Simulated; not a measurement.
# In2Na2Ca2Zn2Sn2, r2SCAN: a self-consistent calculation at fixed positions

Program: an electronic-structure code (development build), plane waves with its own PAW datasets. The cell is a stack of two films. It was generated, and needn't be a real material.

## Input

Lengths are in Å, energies in eV and positions fractional. Keys for the starting density, mixing and convergence are left out.

```yaml
crystal:
  lattice:
    - [5.165255, 0.069705, 0.014239]
    - [-0.10598, -7.156064, -0.051195]
    - [0.020871, 0.049356, 7.481926]
  atoms:
    - { symbol: In, position: [0.524991, 0.732323, 0.187772] }
    - { symbol: In, position: [0.002222, 0.975867, 0.19614] }
    - { symbol: Na, position: [0.546829, 0.229007, 0.193002] }
    - { symbol: Na, position: [0.04874, 0.478806, 0.180011] }
    - { symbol: Ca, position: [0.51772, 0.366567, 0.6801] }
    - { symbol: Ca, position: [0.513381, 0.871764, 0.666907] }
    - { symbol: Zn, position: [0.016897, 0.184676, 0.846239] }
    - { symbol: Zn, position: [0.027365, 0.681519, 0.478106] }
    - { symbol: Sn, position: [0.024431, 0.573825, 0.836311] }
    - { symbol: Sn, position: [0.043117, 0.080508, 0.496648] }
kpoints:
  mp_grid: { grid: [4, 3, 3], shift: [0.0, 0.0, 0.5] }
magnetization:
  spin_polarized: false
scf:
  occupations: { method: fermi_dirac }
  lower_state_search: "off"
hamiltonian:
  pseudopotentials: { kind: paw }
  xc: r2scan
basis:
  ecutwfc: 500
```

## Result

- Free energy: -36572.7087 eV per cell, -3657.2709 eV per atom (its zero depends on the PAW datasets)
- Energy extrapolated to zero smearing: -36572.6301 eV per cell
- Valence electrons: 116
- k-points at the start of the run: 19
- Spin: not polarised

Electrons near each atom are the smooth valence density's integral over a sphere (radii in Å: In 1.40, Na 1.40, Ca 1.40, Zn 1.40, Sn 1.40). The spheres may overlap, only waves up to 11 Å⁻¹ are summed, and the values aren't ionic charges.

| Atom | Electrons |
|---|---|
| In 1 | 11.35 |
| In 2 | 11.63 |
| Na 3 | 8.24 |
| Na 4 | 8.42 |
| Ca 5 | 8.38 |
| Ca 6 | 8.35 |
| Zn 7 | 11.12 |
| Zn 8 | 11.12 |
| Sn 9 | 12.27 |
| Sn 10 | 12.50 |

Long-wave Fourier components of the smooth valence density, as its integral over the cell times exp(-iG·r), in electrons:

| h k l | d, Å | Re | Im |
|---|---|---|---|
| 0 0 1 | 7.481 | -4.08 | -3.46 |
| 0 1 0 | 7.154 | 2.78 | 3.23 |
| 0 1 -1 | 5.206 | -17.1 | 2.01 |
| 1 0 0 | 5.164 | 27.8 | -4.82 |
| 0 1 1 | 5.135 | -0.79 | -13.3 |
| 1 0 1 | 4.260 | -0.25 | 5.73 |
| 1 -1 0 | 4.244 | 1.39 | 3.57 |
| 1 0 -1 | 4.239 | -4.21 | -0.19 |
| 1 1 0 | 4.132 | 2.22 | -0.73 |
| 0 0 2 | 3.741 | -19.8 | -12.5 |
| 1 -1 1 | 3.711 | -7.27 | 4.63 |
| 1 -1 -1 | 3.672 | -4.12 | 15.4 |
| 1 1 -1 | 3.623 | -10.5 | 2.40 |
| 1 1 1 | 3.611 | -2.05 | -10.6 |

This state isn't known to be the ground state.
